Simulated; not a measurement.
# FeF3, PBE +U: a self-consistent calculation at fixed positions

Program: an electronic-structure code (development build), plane waves with its own PAW datasets. The cell is a known structure type with other elements put in, at an estimated volume. It was generated, and needn't be a real material.

## Input

Lengths are in Å, energies in eV and positions fractional. Keys for the starting density, mixing and convergence are left out.

```yaml
crystal:
  lattice:
    - [3.90186428, 0.0, 0.0]
    - [0.0, 3.90186428, 0.0]
    - [0.0, 0.0, 3.90186428]
  atoms:
    - { symbol: Fe, position: [0.0, 0.0, 0.0], spin: 5.0 }
    - { symbol: F, position: [0.5, 0.0, 0.0] }
    - { symbol: F, position: [0.0, 0.5, 0.0] }
    - { symbol: F, position: [0.0, 0.0, 0.5] }
kpoints:
  mp_grid: { grid: [5, 5, 5], shift: [0.0, 0.0, 0.0] }
magnetization:
  spin_polarized: true
scf:
  occupations: { method: fermi_dirac }
hamiltonian:
  pseudopotentials: { kind: paw }
  xc: pbe
  hubbard:
    projectors: all-electron-ortho-atomic
    sites: [{ species: Fe, l: d, u_eff: 5.99 }]
basis:
  ecutwfc: 420
```

## Result

- Free energy: -6903.9344 eV per cell, -1725.9836 eV per atom (its zero depends on the PAW datasets)
- Energy extrapolated to zero smearing: -6903.9344 eV per cell
- Valence electrons: 37
- k-points at the start of the run: 10
- Spin: collinear
- Total spin moment of the cell: about 5.0 μB

Electrons near each atom are the smooth valence density's integral over a sphere (radii in Å: Fe 1.40, F 0.96). The spheres may overlap, only waves up to 11 Å⁻¹ are summed, and the values aren't ionic charges. The spin moments are the program's own, from other spheres that don't overlap.

| Atom | Electrons | Spin moment, μB |
|---|---|---|
| Fe 1 | 15.67 | 4.14 |
| F 2 | 6.75 | 0.14 |
| F 3 | 6.75 | 0.14 |
| F 4 | 6.75 | 0.14 |

Eigenvalues of the Hubbard occupation matrices (spin up; spin down):

- Fe 1 3d: 0.99 0.99 0.99 0.99 0.99; 0.08 0.08 0.08 0.17 0.17

Long-wave Fourier components of the smooth valence density, as its integral over the cell times exp(-iG·r), in electrons:

| h k l | d, Å | Re | Im |
|---|---|---|---|
| 0 0 1 | 3.902 | 18.4 | 0.00 |
| 0 1 0 | 3.902 | 18.4 | 0.00 |
| 1 0 0 | 3.902 | 18.4 | 0.00 |
| 0 1 1 | 2.759 | 5.23 | 0.00 |
| 0 1 -1 | 2.759 | 5.23 | 0.00 |
| 1 0 1 | 2.759 | 5.23 | 0.00 |
| 1 0 -1 | 2.759 | 5.23 | 0.00 |
| 1 1 0 | 2.759 | 5.23 | 0.00 |
| 1 -1 0 | 2.759 | 5.23 | 0.00 |
| 1 1 1 | 2.253 | -4.30 | 0.00 |
| 1 1 -1 | 2.253 | -4.30 | 0.00 |
| 1 -1 1 | 2.253 | -4.30 | 0.00 |
| 1 -1 -1 | 2.253 | -4.30 | 0.00 |
| 0 0 2 | 1.951 | 19.8 | 0.00 |

This state isn't known to be the ground state.
